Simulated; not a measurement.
# Sc3SnB, r2SCAN: a self-consistent calculation at fixed positions

Program: an electronic-structure code (development build), plane waves with its own PAW datasets. The cell is a slab in vacuum. It was generated, and needn't be a real material.

## Input

Lengths are in Å, energies in eV and positions fractional. Keys for the starting density, mixing and convergence are left out.

```yaml
crystal:
  lattice:
    - [4.400115, 0.0, 0.0]
    - [-0.090548, 4.624829, 0.0]
    - [0.0, 0.0, 19.30416929]
  atoms:
    - { symbol: Sc, position: [0.521086, 0.500036, 0.55487748] }
    - { symbol: Sc, position: [0.013686, 0.505264, 0.44031939] }
    - { symbol: Sc, position: [0.483093, 0.002436, 0.44247343] }
    - { symbol: Sn, position: [0.011658, 0.017952, 0.55968061] }
    - { symbol: B, position: [0.500317, 0.521195, 0.44130599] }
kpoints:
  mp_grid: { grid: [4, 4, 1], shift: [0.5, 0.5, 0.0] }
magnetization:
  spin_polarized: false
scf:
  occupations: { method: fermi_dirac }
  lower_state_search: "off"
hamiltonian:
  pseudopotentials: { kind: paw }
  xc: r2scan
efield:
  axis: 3
  dipole_correction: true
basis:
  ecutwfc: 500
```

## Result

- Free energy: -12616.5923 eV per cell, -2523.3185 eV per atom (its zero depends on the PAW datasets)
- Energy extrapolated to zero smearing: -12616.5410 eV per cell
- Valence electrons: 50
- k-points at the start of the run: 8
- Spin: not polarised

Electrons near each atom are the smooth valence density's integral over a sphere (radii in Å: Sc 1.40, Sn 1.40, B 1.15). The spheres may overlap, only waves up to 11 Å⁻¹ are summed, and the values aren't ionic charges.

| Atom | Electrons |
|---|---|
| Sc 1 | 9.51 |
| Sc 2 | 9.70 |
| Sc 3 | 9.60 |
| Sn 4 | 12.30 |
| B 5 | 3.02 |

Long-wave Fourier components of the smooth valence density, as its integral over the cell times exp(-iG·r), in electrons:

| h k l | d, Å | Re | Im |
|---|---|---|---|
| 0 0 1 | 19.304 | -45.9 | -0.14 |
| 0 0 2 | 9.652 | 35.0 | 0.18 |
| 0 0 3 | 6.435 | -20.1 | -0.10 |
| 0 0 4 | 4.826 | 4.74 | -0.02 |
| 0 1 0 | 4.625 | 0.17 | -0.73 |
| 0 1 1 | 4.498 | 0.55 | 2.98 |
| 0 1 -1 | 4.498 | -0.74 | -1.61 |
| 1 0 0 | 4.399 | 0.27 | -1.29 |
| 1 0 1 | 4.289 | -0.74 | 3.26 |
| 1 0 -1 | 4.289 | 0.50 | -0.91 |
| 0 1 2 | 4.171 | -1.23 | -4.44 |
| 0 1 -2 | 4.171 | 1.04 | 3.37 |
| 1 0 2 | 4.003 | 0.85 | -4.45 |
| 1 0 -2 | 4.003 | -1.41 | 2.70 |

This state isn't known to be the ground state.
